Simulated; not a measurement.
# TmRh3, r2SCAN: a self-consistent calculation at fixed positions

Program: an electronic-structure code (development build), plane waves with its own PAW datasets. The system is an isolated atom, molecule or cluster in a periodic box.

## Input

Lengths are in Å, energies in eV and positions fractional. Keys for the starting density, mixing and convergence are left out.

```yaml
crystal:
  lattice:
    - [11.513501, 0.0, 0.0]
    - [0.0, 12.216129, 0.0]
    - [0.0, 0.0, 12.521244]
  atoms:
    - { symbol: Tm, position: [0.393310219, 0.435235149, 0.454665564], spin: 2 }
    - { symbol: Rh, position: [0.523215742, 0.629311574, 0.412191885], spin: 1 }
    - { symbol: Rh, position: [0.422776027, 0.549328045, 0.638344415], spin: 1 }
    - { symbol: Rh, position: [0.606689781, 0.370688426, 0.361655585], spin: 1 }
kpoints:
  mp_grid: { grid: [1, 1, 1], shift: [0.0, 0.0, 0.0] }
magnetization:
  spin_polarized: true
scf:
  occupations: { method: fermi_dirac }
hamiltonian:
  pseudopotentials: { kind: paw }
  xc: r2scan
basis:
  ecutwfc: 500
```

## Result

- Free energy: -32156.3789 eV per cell, -8039.0947 eV per atom (its zero depends on the PAW datasets)
- Energy extrapolated to zero smearing: -32156.2989 eV per cell
- Valence electrons: 74
- k-points at the start of the run: 1
- Spin: collinear
- Total spin moment of the cell: about 5.4 μB

Electrons near each atom are the smooth valence density's integral over a sphere (radii in Å: Tm 1.40, Rh 1.40). The spheres may overlap, only waves up to 11 Å⁻¹ are summed, and the values aren't ionic charges. The spin moments are the program's own, from other spheres that don't overlap.

| Atom | Electrons | Spin moment, μB |
|---|---|---|
| Tm 1 | 20.78 | 1.46 |
| Rh 2 | 15.77 | 1.22 |
| Rh 3 | 15.86 | 1.11 |
| Rh 4 | 15.81 | 1.25 |

Long-wave Fourier components of the smooth valence density, as its integral over the cell times exp(-iG·r), in electrons:

| h k l | d, Å | Re | Im |
|---|---|---|---|
| 0 0 1 | 12.521 | -56.8 | -14.8 |
| 0 1 0 | 12.216 | -58.9 | -3.68 |
| 1 0 0 | 11.514 | -61.2 | -8.63 |
| 0 1 1 | 8.744 | 36.5 | 10.6 |
| 0 1 -1 | 8.744 | 54.4 | -5.54 |
| 1 0 1 | 8.475 | 57.8 | 21.0 |
| 1 0 -1 | 8.475 | 36.1 | -2.68 |
| 1 1 0 | 8.379 | 51.2 | 10.8 |
| 1 -1 0 | 8.379 | 45.8 | 10.7 |
| 1 1 1 | 6.963 | -39.1 | -17.6 |
| 1 1 -1 | 6.963 | -35.3 | -2.33 |
| 1 -1 1 | 6.963 | -51.6 | -15.3 |
| 1 -1 -1 | 6.963 | -23.7 | -5.64 |
| 0 0 2 | 6.261 | 19.1 | 24.4 |

This state isn't known to be the ground state.
